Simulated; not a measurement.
# Pr2O2Br2, HSE06: a self-consistent calculation at fixed positions

Program: an electronic-structure code (development build), plane waves with its own PAW datasets. The cell is a known structure type with other elements put in, at an estimated volume. It was generated, and needn't be a real material.

## Input

Lengths are in Å, energies in eV and positions fractional. Keys for the starting density, mixing and convergence are left out.

```yaml
crystal:
  lattice:
    - [4.188238, 0.0, 0.0]
    - [0.0, 4.188238, 0.0]
    - [0.0, 0.0, 7.040706]
  atoms:
    - { symbol: Pr, position: [0.0, 0.5, 0.18] }
    - { symbol: Pr, position: [0.5, 0.0, 0.82] }
    - { symbol: O, position: [0.0, 0.0, 0.0] }
    - { symbol: O, position: [0.5, 0.5, 0.0] }
    - { symbol: Br, position: [0.0, 0.5, 0.64] }
    - { symbol: Br, position: [0.5, 0.0, 0.36] }
kpoints:
  mp_grid: { grid: [3, 3, 2], shift: [0, 0, 0] }
magnetization:
  spin_polarized: false
scf:
  occupations: { method: cold, width: 0.0158 }
hamiltonian:
  pseudopotentials: { kind: paw }
  xc: hse06
basis:
  ecutwfc: 420
```

## Result

The hybrid ran on the mesh above. Its free energy and density were then corrected to a 4×4×3 mesh, by adding the change that a PBE run showed between the two meshes.

- Free energy: -20589.4933 eV per cell, -3431.5822 eV per atom (its zero depends on the PAW datasets)
- Valence electrons: 52
- Spin: not polarised

Electrons near each atom are the smooth valence density's integral over a sphere (radii in Å: Pr 1.40, O 0.95, Br 1.40). The spheres may overlap, only waves up to 11 Å⁻¹ are summed, and the values aren't ionic charges.

| Atom | Electrons |
|---|---|
| Pr 1 | 10.27 |
| Pr 2 | 10.27 |
| O 3 | 5.68 |
| O 4 | 5.68 |
| Br 5 | 6.18 |
| Br 6 | 6.18 |

Long-wave Fourier components of the smooth valence density, as its integral over the cell times exp(-iG·r), in electrons:

| h k l | d, Å | Re | Im |
|---|---|---|---|
| 0 0 1 | 7.041 | 13.2 | 0.00 |
| 0 1 1 | 3.599 | 0.00 | 6.65 |
| 0 1 -1 | 3.599 | 0.00 | -6.65 |
| 1 0 1 | 3.599 | 0.00 | -6.63 |
| 1 0 -1 | 3.599 | 0.00 | 6.63 |
| 0 0 2 | 3.520 | 0.07 | 0.00 |
| 1 1 0 | 2.962 | -7.51 | 0.00 |
| 1 -1 0 | 2.962 | -7.51 | 0.00 |
| 1 1 1 | 2.730 | 7.53 | 0.00 |
| 1 1 -1 | 2.730 | 7.53 | 0.00 |
| 1 -1 1 | 2.730 | 7.53 | 0.00 |
| 1 -1 -1 | 2.730 | 7.53 | 0.00 |
| 0 1 2 | 2.695 | 0.00 | 11.8 |
| 0 1 -2 | 2.695 | 0.00 | -11.8 |

This state isn't known to be the ground state.
